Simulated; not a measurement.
# H5Hg4, a composed functional: a self-consistent calculation at fixed positions

Program: an electronic-structure code (development build), plane waves with its own PAW datasets. The cell is a known structure type with other elements put in, at an estimated volume. It was generated, and needn't be a real material.

## Input

Lengths are in Å, energies in eV and positions fractional. Keys for the starting density, mixing and convergence are left out.

```yaml
crystal:
  lattice:
    - [0.0, 0.0, 3.137483]
    - [4.532722, -4.532722, 1.568741]
    - [4.532722, 4.532722, -1.568741]
  atoms:
    - { symbol: H, position: [0.0, 0.0, 0.0] }
    - { symbol: H, position: [0.31212, 0.05866, 0.6829] }
    - { symbol: H, position: [0.37078, 0.3171, 0.05866] }
    - { symbol: H, position: [0.68788, 0.94134, 0.3171] }
    - { symbol: H, position: [0.62922, 0.6829, 0.94134] }
    - { symbol: Hg, position: [0.05161, 0.24427, 0.34749] }
    - { symbol: Hg, position: [0.29588, 0.65251, 0.24427] }
    - { symbol: Hg, position: [0.94839, 0.75573, 0.65251] }
    - { symbol: Hg, position: [0.70412, 0.34749, 0.75573] }
kpoints:
  mp_grid: { grid: [6, 3, 3], shift: [0.0, 0.5, 0.5] }
magnetization:
  spin_polarized: false
scf:
  occupations: { method: cold, width: 0.011 }
  lower_state_search: "off"
hamiltonian:
  pseudopotentials: { kind: paw }
  xc: { exchange: { b88: 0.3, pbe: 0.7 }, correlation: lda }
basis:
  ecutwfc: 420
```

## Result

- Free energy: -55756.0686 eV per cell, -6195.1187 eV per atom (its zero depends on the PAW datasets)
- Energy extrapolated to zero smearing: -55756.0685 eV per cell
- Valence electrons: 85
- k-points at the start of the run: 28
- Spin: not polarised

Electrons near each atom are the smooth valence density's integral over a sphere (radii in Å: H 0.66, Hg 1.40). The spheres may overlap, only waves up to 11 Å⁻¹ are summed, and the values aren't ionic charges.

| Atom | Electrons |
|---|---|
| H 1 | 0.50 |
| H 2 | 0.55 |
| H 3 | 0.54 |
| H 4 | 0.55 |
| H 5 | 0.54 |
| Hg 6 | 18.49 |
| Hg 7 | 18.49 |
| Hg 8 | 18.49 |
| Hg 9 | 18.49 |

Long-wave Fourier components of the smooth valence density, as its integral over the cell times exp(-iG·r), in electrons:

| h k l | d, Å | Re | Im |
|---|---|---|---|
| 0 0 1 | 6.410 | -17.3 | 0.00 |
| 0 1 0 | 6.410 | -17.3 | 0.00 |
| 0 1 -1 | 4.533 | -1.76 | 0.00 |
| 0 1 1 | 4.533 | -1.77 | 0.00 |
| 0 0 2 | 3.205 | -34.3 | 0.00 |
| 0 2 0 | 3.205 | -34.3 | 0.00 |
| 1 0 0 | 2.965 | 15.6 | 0.00 |
| 1 0 -1 | 2.965 | 15.6 | 0.00 |
| 1 1 0 | 2.965 | 15.6 | 0.00 |
| 1 1 -1 | 2.965 | 15.6 | 0.00 |
| 0 1 -2 | 2.867 | -9.88 | 0.00 |
| 0 2 -1 | 2.867 | 35.9 | 0.00 |
| 0 1 2 | 2.867 | 35.9 | 0.00 |
| 0 2 1 | 2.867 | -9.87 | 0.00 |

This state isn't known to be the ground state.
